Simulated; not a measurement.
# Se4Rh2Ni, LDA with spin-orbit coupling: a self-consistent calculation at fixed positions

Program: an electronic-structure code (development build), plane waves with its own PAW datasets. The cell is strained, with displaced atoms. It was generated, and needn't be a real material.

## Input

Lengths are in Å, energies in eV and positions fractional. Keys for the starting density, mixing and convergence are left out.

```yaml
crystal:
  lattice:
    - [-0.046854, 3.552368, 0.002973]
    - [5.983982, -1.855265, 0.074711]
    - [2.81952, -0.042819, -5.257699]
  atoms:
    - { symbol: Se, position: [0.001153, 0.232999, 0.586355] }
    - { symbol: Se, position: [0.928437, 0.759183, 0.445718] }
    - { symbol: Se, position: [0.597657, 0.276163, 0.023865] }
    - { symbol: Se, position: [0.257583, 0.697788, 0.018553] }
    - { symbol: Rh, position: [0.693745, 0.489243, 0.255557], spin: 1, spin_axis: [0.47259, -0.00718, -0.88126] }
    - { symbol: Rh, position: [0.268787, 0.538557, 0.690126], spin: 1, spin_axis: [0.47259, -0.00718, -0.88126] }
    - { symbol: Ni, position: [0.982016, 0.019921, 0.974084], spin: 2, spin_axis: [0.47259, -0.00718, -0.88126] }
kpoints:
  mp_grid: { grid: [5, 4, 4], shift: [0.5, 0.5, 0.0] }
magnetization:
  noncollinear: true
  spin_orbit: true
scf:
  occupations: { method: fermi_dirac }
hamiltonian:
  pseudopotentials: { kind: paw_fr }
  xc: lda
basis:
  ecutwfc: 420
```

## Result

- Free energy: -39868.0374 eV per cell, -5695.4339 eV per atom (its zero depends on the PAW datasets)
- Energy extrapolated to zero smearing: -39867.9739 eV per cell
- Valence electrons: 116
- k-points at the start of the run: 80
- Spin: spinor wavefunctions, with every site's spin moment under 0.01 μB

Electrons near each atom are the smooth valence density's integral over a sphere (radii in Å: Se 1.40, Rh 1.40, Ni 1.38). The spheres may overlap, only waves up to 11 Å⁻¹ are summed, and the values aren't ionic charges.

| Atom | Electrons |
|---|---|
| Se 1 | 15.65 |
| Se 2 | 15.54 |
| Se 3 | 15.37 |
| Se 4 | 15.63 |
| Rh 5 | 17.07 |
| Rh 6 | 16.96 |
| Ni 7 | 18.16 |

Long-wave Fourier components of the smooth valence density, as the integral over the cell of the density times exp(-iG·r), in electrons:

| h k l | d, Å | Re | Im |
|---|---|---|---|
| 0 0 1 | 5.293 | 12.7 | 0.50 |
| 0 1 0 | 5.288 | -16.7 | -0.06 |
| 0 1 1 | 5.096 | 20.1 | 0.37 |
| 1 -1 0 | 3.390 | 6.88 | -1.08 |
| 1 0 0 | 3.344 | 20.8 | 1.00 |
| 0 1 -1 | 3.095 | 4.84 | -8.38 |
| 1 -1 -1 | 3.071 | 23.5 | -5.14 |
| 1 0 1 | 3.031 | 7.23 | 4.62 |
| 0 1 2 | 2.980 | 12.1 | 11.8 |
| 0 2 1 | 2.977 | 17.6 | -2.84 |
| 1 -1 1 | 2.678 | -34.1 | -6.91 |
| 1 0 -1 | 2.660 | -31.4 | -11.4 |
| 1 -2 -1 | 2.652 | 28.2 | 12.6 |
| 0 0 2 | 2.647 | 27.2 | -9.57 |

This state isn't known to be the ground state.
